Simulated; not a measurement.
# Sr6P8, r2SCAN: a self-consistent calculation at fixed positions

Program: an electronic-structure code (development build), plane waves with its own PAW datasets. The cell matches entry 1537249 of the Crystallography Open Database, at 1.044 times its volume per atom.

## Input

Lengths are in Å, energies in eV and positions fractional. Keys for the starting density, mixing and convergence are left out.

```yaml
crystal:
  lattice:
    - [0.0, 8.81058046, 2.96137343]
    - [7.25255011, 0.0, 2.96137343]
    - [7.25255011, 8.81058046, 0.0]
  atoms:
    - { symbol: Sr, position: [0.25, 0.25, 0.75] }
    - { symbol: Sr, position: [0.5, 0.5, 0.0] }
    - { symbol: P, position: [0.6734, 0.8348, 0.3276] }
    - { symbol: P, position: [0.8348, 0.6734, 0.1642] }
    - { symbol: P, position: [0.0858, 0.9224, 0.4152] }
    - { symbol: P, position: [0.9224, 0.0858, 0.5766] }
    - { symbol: Sr, position: [0.831, 0.1616, 0.333] }
    - { symbol: Sr, position: [0.1616, 0.831, 0.6744] }
    - { symbol: Sr, position: [0.5756, 0.917, 0.0884] }
    - { symbol: Sr, position: [0.917, 0.5756, 0.419] }
    - { symbol: P, position: [0.5923, 0.4301, 0.2539] }
    - { symbol: P, position: [0.4301, 0.5923, 0.7237] }
    - { symbol: P, position: [0.5263, 0.9961, 0.8199] }
    - { symbol: P, position: [0.9961, 0.5263, 0.6577] }
kpoints:
  mp_grid: { grid: [4, 4, 4], shift: [0.0, 0.5, 0.5] }
magnetization:
  spin_polarized: false
scf:
  occupations: { method: gaussian, width: 0.0462 }
  lower_state_search: "off"
hamiltonian:
  pseudopotentials: { kind: paw }
  xc: r2scan
basis:
  ecutwfc: 500
```

## Result

- Free energy: -27420.0049 eV per cell, -1958.5718 eV per atom (its zero depends on the PAW datasets)
- Energy extrapolated to zero smearing: -27420.0049 eV per cell
- Valence electrons: 100
- k-points at the start of the run: 15
- Spin: not polarised

Electrons near each atom are the smooth valence density's integral over a sphere (radii in Å: Sr 1.40, P 1.39). The spheres may overlap, only waves up to 11 Å⁻¹ are summed, and the values aren't ionic charges.

| Atom | Electrons |
|---|---|
| Sr 1 | 8.03 |
| Sr 2 | 8.03 |
| P 3 | 4.61 |
| P 4 | 4.61 |
| P 5 | 4.61 |
| P 6 | 4.61 |
| Sr 7 | 8.03 |
| Sr 8 | 8.03 |
| Sr 9 | 8.03 |
| Sr 10 | 8.03 |
| P 11 | 4.54 |
| P 12 | 4.54 |
| P 13 | 4.54 |
| P 14 | 4.54 |

Long-wave Fourier components of the smooth valence density, as its integral over the cell times exp(-iG·r), in electrons:

| h k l | d, Å | Re | Im |
|---|---|---|---|
| 1 1 2 | 5.599 | 3.85 | 0.00 |
| 1 -1 0 | 5.599 | 3.85 | 0.00 |
| 1 1 1 | 5.236 | -7.21 | -0.06 |
| 0 1 0 | 5.236 | -0.06 | 7.21 |
| 0 0 1 | 5.236 | -7.21 | 0.06 |
| 1 0 0 | 5.236 | -0.06 | 7.21 |
| 2 0 2 | 4.405 | 8.80 | 0.00 |
| 1 0 2 | 4.008 | -7.97 | 8.95 |
| 1 -1 1 | 4.008 | 8.95 | 7.97 |
| 2 0 1 | 4.008 | 8.95 | -7.97 |
| 2 1 2 | 4.008 | -7.97 | -8.95 |
| 2 1 3 | 3.765 | -9.96 | 0.00 |
| 2 -1 1 | 3.765 | 9.96 | 0.00 |
| 0 2 1 | 3.664 | 3.65 | 4.05 |

This state isn't known to be the ground state.
